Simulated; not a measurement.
# Br, a composed functional: a self-consistent calculation at fixed positions

Program: an electronic-structure code (development build), plane waves with its own PAW datasets. The system is an isolated atom, molecule or cluster in a periodic box.

## Input

Lengths are in Å, energies in eV and positions fractional. Keys for the starting density, mixing and convergence are left out.

```yaml
crystal:
  lattice:
    - [10.973234, 0.0, 0.0]
    - [0.0, 10.973234, 0.0]
    - [0.0, 0.0, 10.973234]
  atoms:
    - { symbol: Br, position: [0.5, 0.5, 0.5], spin: 0.7 }
  symmetry: { detect: false, time_reversal: true }
kpoints:
  mp_grid: { grid: [1, 1, 1], shift: [0, 0, 0] }
magnetization:
  spin_polarized: true
scf:
  occupations: { method: cold, width: 0.0237 }
hamiltonian:
  pseudopotentials: { kind: paw }
  xc: { exchange: pbe, correlation: pbe, exx: { coeff: 0.387 } }
basis:
  ecutwfc: 420
```

## Result

- Free energy: -2784.7119 eV per cell, -2784.7119 eV per atom (its zero depends on the PAW datasets)
- Valence electrons: 7
- k-points at the start of the run: 1
- Spin: collinear
- Total spin moment of the cell: about 1.0 μB

Electrons near each atom are the smooth valence density's integral over a sphere (radii in Å: Br 1.40). The spheres may overlap, only waves up to 11 Å⁻¹ are summed, and the values aren't ionic charges. The spin moments are the program's own, from other spheres that don't overlap.

| Atom | Electrons | Spin moment, μB |
|---|---|---|
| Br 1 | 5.72 | 1.00 |

Long-wave Fourier components of the smooth valence density, as its integral over the cell times exp(-iG·r), in electrons:

| h k l | d, Å | Re | Im |
|---|---|---|---|
| 0 0 1 | 10.973 | -6.50 | 0.00 |
| 0 1 0 | 10.973 | -6.55 | 0.00 |
| 1 0 0 | 10.973 | -6.53 | 0.00 |
| 0 1 1 | 7.759 | 6.08 | 0.00 |
| 0 1 -1 | 7.759 | 6.08 | 0.00 |
| 1 0 1 | 7.759 | 6.06 | 0.00 |
| 1 0 -1 | 7.759 | 6.06 | 0.00 |
| 1 1 0 | 7.759 | 6.18 | 0.00 |
| 1 -1 0 | 7.759 | 6.03 | 0.00 |
| 1 1 1 | 6.335 | -5.75 | 0.00 |
| 1 1 -1 | 6.335 | -5.74 | 0.00 |
| 1 -1 1 | 6.335 | -5.60 | 0.00 |
| 1 -1 -1 | 6.335 | -5.60 | 0.00 |
| 0 0 2 | 5.487 | 5.20 | 0.00 |

This state isn't known to be the ground state.
